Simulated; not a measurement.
# Al3Tm2Hg2, a composed functional +U: a self-consistent calculation at fixed positions

Program: an electronic-structure code (development build), plane waves with its own PAW datasets. The cell is a known structure type with other elements put in, then strained and with its atoms displaced. It was generated, and needn't be a real material.

## Input

Lengths are in Å, energies in eV and positions fractional. Keys for the starting density, mixing and convergence are left out.

```yaml
crystal:
  lattice:
    - [-0.026925, 4.177214, 0.022021]
    - [5.209549, -2.122352, 0.126265]
    - [1.054185, -0.043393, -6.788934]
  atoms:
    - { symbol: Al, position: [0.990181, 0.000912, 0.982282] }
    - { symbol: Tm, position: [0.578992, 0.162103, 0.701228] }
    - { symbol: Tm, position: [0.384, 0.761633, 0.274148] }
    - { symbol: Al, position: [0.250335, 0.597616, 0.880189] }
    - { symbol: Al, position: [0.583964, 0.322642, 0.120086] }
    - { symbol: Hg, position: [0.094031, 0.242582, 0.364834] }
    - { symbol: Hg, position: [0.944355, 0.891524, 0.638371] }
kpoints:
  mp_grid: { grid: [5, 4, 3], shift: [0.5, 0.5, 0.5] }
magnetization:
  spin_polarized: false
scf:
  occupations: { method: fermi_dirac }
hamiltonian:
  pseudopotentials: { kind: paw }
  xc: { exchange: r2scan, correlation: pbe }
  hubbard:
    projectors: all-electron-ortho-atomic
    sites: [{ species: Tm, l: f, u_eff: 4.55 }]
basis:
  ecutwfc: 500
```

## Result

- Free energy: -55109.0194 eV per cell, -7872.7171 eV per atom (its zero depends on the PAW datasets)
- Energy extrapolated to zero smearing: -55108.8704 eV per cell
- Valence electrons: 95
- k-points at the start of the run: 30
- Spin: not polarised

Electrons near each atom are the smooth valence density's integral over a sphere (radii in Å: Al 1.40, Tm 1.40, Hg 1.40). The spheres may overlap, only waves up to 11 Å⁻¹ are summed, and the values aren't ionic charges.

| Atom | Electrons |
|---|---|
| Al 1 | 2.20 |
| Tm 2 | 21.08 |
| Tm 3 | 20.88 |
| Al 4 | 1.95 |
| Al 5 | 2.14 |
| Hg 6 | 19.00 |
| Hg 7 | 19.10 |

Eigenvalues of the Hubbard occupation matrices (for one spin):

- Tm 2 4f: 0.28 1.00 1.00 1.00 1.00 1.00 1.00
- Tm 3 4f: 0.26 1.00 1.00 1.00 1.00 1.00 1.00

Long-wave Fourier components of the smooth valence density, as its integral over the cell times exp(-iG·r), in electrons:

| h k l | d, Å | Re | Im |
|---|---|---|---|
| 0 0 1 | 6.814 | -27.6 | -0.24 |
| 0 1 0 | 5.155 | 25.2 | -3.94 |
| 0 1 1 | 4.389 | 1.33 | 22.4 |
| 1 -1 0 | 3.886 | -4.99 | 10.6 |
| 0 1 -1 | 3.881 | -23.4 | -10.4 |
| 1 0 0 | 3.856 | -2.56 | -7.10 |
| 1 -1 -1 | 3.464 | -37.8 | -5.43 |
| 1 0 1 | 3.411 | -36.6 | 1.27 |
| 0 0 2 | 3.407 | -33.0 | -4.46 |
| 1 0 -1 | 3.303 | 17.7 | 0.95 |
| 1 -1 1 | 3.295 | 22.8 | -2.09 |
| 0 1 2 | 3.025 | -1.94 | -17.3 |
| 0 1 -2 | 2.689 | -15.1 | 8.87 |
| 1 -2 0 | 2.669 | 6.80 | -5.81 |

This state isn't known to be the ground state.
